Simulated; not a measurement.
# Pt4Sb4, revPBE: a self-consistent calculation at fixed positions

Program: an electronic-structure code (development build), plane waves with its own PAW datasets. The cell is disordered. It was generated, and needn't be a real material.

## Input

Lengths are in Å, energies in eV and positions fractional. Keys for the starting density, mixing and convergence are left out.

```yaml
crystal:
  lattice:
    - [6.310141, -0.106222, 0.310691]
    - [-0.467755, 4.80614, 2.33101]
    - [1.72319, -3.929065, 4.140617]
  atoms:
    - { symbol: Pt, position: [0.497632, 0.886896, 0.952455] }
    - { symbol: Pt, position: [0.72105, 0.088207, 0.461045] }
    - { symbol: Pt, position: [0.50629, 0.611842, 0.45312] }
    - { symbol: Pt, position: [0.411103, 0.362591, 0.899026] }
    - { symbol: Sb, position: [0.13362, 0.740828, 0.330618] }
    - { symbol: Sb, position: [0.116293, 0.31603, 0.545259] }
    - { symbol: Sb, position: [0.982423, 0.172284, 0.014709] }
    - { symbol: Sb, position: [0.85389, 0.659233, 0.016634] }
kpoints:
  mp_grid: { grid: [3, 4, 4], shift: [0.0, 0.5, 0.5] }
magnetization:
  spin_polarized: false
scf:
  occupations: { method: fermi_dirac, width: 0.0104 }
  lower_state_search: "off"
hamiltonian:
  pseudopotentials: { kind: paw }
  xc: revpbe
basis:
  ecutwfc: 420
```

## Result

- Free energy: -76091.5371 eV per cell, -9511.4421 eV per atom (its zero depends on the PAW datasets)
- Energy extrapolated to zero smearing: -76091.5358 eV per cell
- Valence electrons: 132
- k-points at the start of the run: 24
- Spin: not polarised

Electrons near each atom are the smooth valence density's integral over a sphere (radii in Å: Pt 1.40, Sb 1.40). The spheres may overlap, only waves up to 11 Å⁻¹ are summed, and the values aren't ionic charges.

| Atom | Electrons |
|---|---|
| Pt 1 | 16.78 |
| Pt 2 | 16.87 |
| Pt 3 | 16.78 |
| Pt 4 | 16.86 |
| Sb 5 | 13.08 |
| Sb 6 | 13.10 |
| Sb 7 | 13.13 |
| Sb 8 | 13.20 |

Long-wave Fourier components of the smooth valence density, as its integral over the cell times exp(-iG·r), in electrons:

| h k l | d, Å | Re | Im |
|---|---|---|---|
| 1 0 0 | 5.954 | -9.22 | 1.05 |
| 0 0 1 | 5.352 | 4.16 | -4.32 |
| 0 1 0 | 5.089 | -3.48 | 0.70 |
| 1 0 1 | 4.841 | 3.09 | -11.6 |
| 0 1 -1 | 4.424 | -11.9 | 5.24 |
| 1 -1 1 | 4.062 | 3.35 | -8.07 |
| 1 1 0 | 3.921 | -0.16 | 2.92 |
| 1 -1 0 | 3.818 | 6.42 | 25.5 |
| 1 0 -1 | 3.459 | -4.08 | 11.9 |
| 0 1 1 | 3.228 | 18.7 | -0.01 |
| 1 1 -1 | 3.195 | -20.2 | 5.19 |
| 1 1 1 | 3.132 | -15.7 | -19.8 |
| 2 0 1 | 3.059 | 8.42 | 42.2 |
| 2 0 0 | 2.977 | 22.4 | -1.55 |

This state isn't known to be the ground state.
